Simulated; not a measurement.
# ReN2F6, PBE: a self-consistent calculation at fixed positions

Program: an electronic-structure code (development build), plane waves with its own PAW datasets. The cell is disordered. It was generated, and needn't be a real material.

## Input

Lengths are in Å, energies in eV and positions fractional. Keys for the starting density, mixing and convergence are left out.

```yaml
crystal:
  lattice:
    - [5.240479, -0.843578, 0.102304]
    - [-0.664756, 5.285959, -1.278803]
    - [-0.609519, -0.295717, 5.755251]
  atoms:
    - { symbol: Re, position: [0.331026, 0.152318, 0.398562] }
    - { symbol: "N", position: [0.892904, 0.919595, 0.712081] }
    - { symbol: "N", position: [0.144941, 0.403433, 0.017559] }
    - { symbol: F, position: [0.893155, 0.701165, 0.017205] }
    - { symbol: F, position: [0.392686, 0.815109, 0.903293] }
    - { symbol: F, position: [0.893501, 0.32871, 0.643936] }
    - { symbol: F, position: [0.555487, 0.312006, 0.966662] }
    - { symbol: F, position: [0.790871, 0.088306, 0.12248] }
    - { symbol: F, position: [0.154491, 0.646189, 0.524864] }
kpoints:
  mp_grid: { grid: [4, 4, 3], shift: [0.5, 0.0, 0.5] }
magnetization:
  spin_polarized: false
scf:
  occupations: { method: fermi_dirac }
  lower_state_search: "off"
hamiltonian:
  pseudopotentials: { kind: paw }
  xc: pbe
basis:
  ecutwfc: 420
```

## Result

- Free energy: -16451.3048 eV per cell, -1827.9228 eV per atom (its zero depends on the PAW datasets)
- Energy extrapolated to zero smearing: -16451.0010 eV per cell
- Valence electrons: 67
- k-points at the start of the run: 24
- Spin: not polarised

Electrons near each atom are the smooth valence density's integral over a sphere (radii in Å: Re 1.40, N 1.02, F 0.96). The spheres may overlap, only waves up to 11 Å⁻¹ are summed, and the values aren't ionic charges.

| Atom | Electrons |
|---|---|
| Re 1 | 12.47 |
| N 2 | 3.87 |
| N 3 | 3.86 |
| F 4 | 6.38 |
| F 5 | 6.39 |
| F 6 | 6.42 |
| F 7 | 6.40 |
| F 8 | 6.40 |
| F 9 | 6.42 |

Long-wave Fourier components of the smooth valence density, as its integral over the cell times exp(-iG·r), in electrons:

| h k l | d, Å | Re | Im |
|---|---|---|---|
| 0 0 1 | 5.508 | 6.20 | 2.59 |
| 1 0 0 | 5.032 | 4.49 | -3.58 |
| 0 1 0 | 5.017 | 3.46 | -7.44 |
| 0 1 -1 | 4.436 | 5.75 | 10.8 |
| 1 -1 0 | 4.278 | -8.55 | -5.34 |
| 1 0 -1 | 4.059 | -0.79 | 8.89 |
| 1 -1 1 | 3.592 | -2.37 | -2.70 |
| 1 0 1 | 3.446 | -7.77 | 15.9 |
| 0 1 1 | 3.252 | -6.92 | -0.29 |
| 1 -1 -1 | 3.199 | 5.52 | 8.71 |
| 1 1 -1 | 3.114 | -1.18 | -2.28 |
| 1 1 0 | 3.104 | -2.77 | 8.21 |
| 0 1 -2 | 2.797 | -6.88 | -1.44 |
| 0 0 2 | 2.754 | 17.6 | -0.62 |

This state isn't known to be the ground state.
